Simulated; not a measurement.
# Cs2F6Hg2, r2SCAN: a self-consistent calculation at fixed positions

Program: an electronic-structure code (development build), plane waves with its own PAW datasets. The cell is a crystal's, with a point defect. It was generated, and needn't be a real material. It carries a charge of -1 e.

## Input

Lengths are in Å, energies in eV and positions fractional. Keys for the starting density, mixing and convergence are left out.

```yaml
crystal:
  lattice:
    - [8.792477, -0.002265, -0.199137]
    - [-0.001133, 4.707226, -0.032832]
    - [-0.099568, -0.032832, 4.475385]
  atoms:
    - { symbol: Cs, position: [0.994842, 0.948255, 0.010178] }
    - { symbol: Cs, position: [0.484123, 0.999927, 0.963464] }
    - { symbol: F, position: [0.245989, 0.530906, 0.494088] }
    - { symbol: Hg, position: [0.739598, 0.530214, 0.521035] }
    - { symbol: F, position: [0.022359, 0.511997, 0.509833] }
    - { symbol: F, position: [0.502598, 0.467728, 0.486868] }
    - { symbol: F, position: [0.247135, 0.050285, 0.5242] }
    - { symbol: F, position: [0.780162, 0.98416, 0.532135] }
    - { symbol: F, position: [0.23359, 0.534562, 0.986445] }
    - { symbol: Hg, position: [0.732175, 0.463343, 0.961438] }
kpoints:
  mp_grid: { grid: [2, 4, 4], shift: [0.5, 0.0, 0.0] }
magnetization:
  spin_polarized: false
scf:
  occupations: { method: methfessel_paxton, width: 0.0702 }
  lower_state_search: "off"
hamiltonian:
  pseudopotentials: { kind: paw }
  xc: r2scan
total_charge: -1
basis:
  ecutwfc: 500
```

## Result

- Free energy: -43869.0545 eV per cell, -4386.9054 eV per atom (its zero depends on the PAW datasets)
- Energy extrapolated to zero smearing: -43869.0549 eV per cell
- Valence electrons: 101
- k-points at the start of the run: 16
- Spin: not polarised

Electrons near each atom are the smooth valence density's integral over a sphere (radii in Å: Cs 1.40, F 0.96, Hg 1.40). The spheres may overlap, only waves up to 11 Å⁻¹ are summed, and the values aren't ionic charges.

| Atom | Electrons |
|---|---|
| Cs 1 | 6.73 |
| Cs 2 | 6.72 |
| F 3 | 6.45 |
| Hg 4 | 19.70 |
| F 5 | 6.59 |
| F 6 | 6.69 |
| F 7 | 6.60 |
| F 8 | 6.74 |
| F 9 | 6.59 |
| Hg 10 | 19.66 |

Long-wave Fourier components of the smooth valence density, as the integral over the cell of the density times exp(-iG·r), in electrons:

| h k l | d, Å | Re | Im |
|---|---|---|---|
| 1 0 0 | 8.786 | -0.95 | 21.9 |
| 0 1 0 | 4.707 | -33.8 | 1.52 |
| 0 0 1 | 4.472 | -15.2 | 9.17 |
| 2 0 0 | 4.393 | -33.2 | -5.62 |
| 1 -1 0 | 4.151 | 2.27 | -20.9 |
| 1 1 0 | 4.147 | 3.54 | -13.4 |
| 1 0 -1 | 4.059 | 4.18 | 0.99 |
| 1 0 1 | 3.915 | -6.58 | -0.37 |
| 0 1 -1 | 3.265 | 6.75 | 0.27 |
| 0 1 1 | 3.219 | 7.43 | -4.60 |
| 2 -1 0 | 3.213 | 21.5 | 10.7 |
| 2 1 0 | 3.210 | 20.8 | 10.2 |
| 2 0 -1 | 3.207 | 6.17 | 5.27 |
| 1 1 -1 | 3.093 | 2.21 | 0.53 |

This state isn't known to be the ground state.
